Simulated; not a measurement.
# B4COCl6, PBE: a self-consistent calculation at fixed positions

Program: an electronic-structure code (development build), plane waves with its own PAW datasets. The cell is a slab in vacuum. It was generated, and needn't be a real material.

## Input

Lengths are in Å, energies in eV and positions fractional. Keys for the starting density, mixing and convergence are left out.

```yaml
crystal:
  lattice:
    - [6.845953, 0.0, 0.0]
    - [-2.073278, -6.532235, 0.0]
    - [0.0, 0.0, 21.84950469]
  atoms:
    - { symbol: B, position: [0.259452, 0.262273, 0.38902484] }
    - { symbol: B, position: [0.020795, 0.271969, 0.39264853] }
    - { symbol: B, position: [0.951757, 0.949607, 0.59722263] }
    - { symbol: B, position: [0.270121, 0.022065, 0.39384948] }
    - { symbol: C, position: [0.377698, 0.375169, 0.44401161] }
    - { symbol: O, position: [0.460939, 0.46241, 0.48309164] }
    - { symbol: Cl, position: [0.41054, 0.729337, 0.6097984] }
    - { symbol: Cl, position: [0.866882, 0.868428, 0.52390222] }
    - { symbol: Cl, position: [0.729485, 0.411, 0.61097516] }
    - { symbol: Cl, position: [0.941266, 0.398526, 0.45385438] }
    - { symbol: Cl, position: [0.165085, 0.162995, 0.5998764] }
    - { symbol: Cl, position: [0.396627, 0.940905, 0.45221976] }
kpoints:
  mp_grid: { grid: [3, 3, 1], shift: [0.0, 0.5, 0.0] }
magnetization:
  spin_polarized: false
scf:
  occupations: { method: fermi_dirac, width: 0.0298 }
  lower_state_search: "off"
hamiltonian:
  pseudopotentials: { kind: paw }
  xc: pbe
efield:
  axis: 3
  dipole_correction: true
basis:
  ecutwfc: 420
```

## Result

- Free energy: -7912.5369 eV per cell, -659.3781 eV per atom (its zero depends on the PAW datasets)
- Energy extrapolated to zero smearing: -7912.5085 eV per cell
- Valence electrons: 64
- k-points at the start of the run: 5
- Spin: not polarised

Electrons near each atom are the smooth valence density's integral over a sphere (radii in Å: B 1.15, C 1.06, O 0.95, Cl 1.28). The spheres may overlap, only waves up to 11 Å⁻¹ are summed, and the values aren't ionic charges.

| Atom | Electrons |
|---|---|
| B 1 | 3.43 |
| B 2 | 2.79 |
| B 3 | 2.90 |
| B 4 | 2.85 |
| C 5 | 5.24 |
| O 6 | 6.06 |
| Cl 7 | 5.98 |
| Cl 8 | 6.31 |
| Cl 9 | 5.98 |
| Cl 10 | 6.27 |
| Cl 11 | 6.26 |
| Cl 12 | 6.30 |

Long-wave Fourier components of the smooth valence density, as its integral over the cell times exp(-iG·r), in electrons:

| h k l | d, Å | Re | Im |
|---|---|---|---|
| 0 0 1 | 21.849 | -55.1 | 4.21 |
| 0 0 2 | 10.925 | 33.0 | -4.89 |
| 0 0 3 | 7.283 | -8.30 | 0.77 |
| 0 1 0 | 6.532 | -2.01 | -7.67 |
| 1 0 0 | 6.525 | -1.96 | -7.75 |
| 0 1 1 | 6.258 | -2.75 | 5.77 |
| 0 1 -1 | 6.258 | 6.48 | 6.19 |
| 1 0 1 | 6.252 | -2.82 | 5.90 |
| 1 0 -1 | 6.252 | 6.48 | 6.28 |
| 0 1 2 | 5.606 | 5.78 | -2.44 |
| 0 1 -2 | 5.606 | -8.98 | -1.16 |
| 1 0 2 | 5.602 | 5.83 | -2.62 |
| 1 0 -2 | 5.602 | -8.97 | -1.28 |
| 1 -1 0 | 5.528 | 8.73 | -0.05 |

This state isn't known to be the ground state.
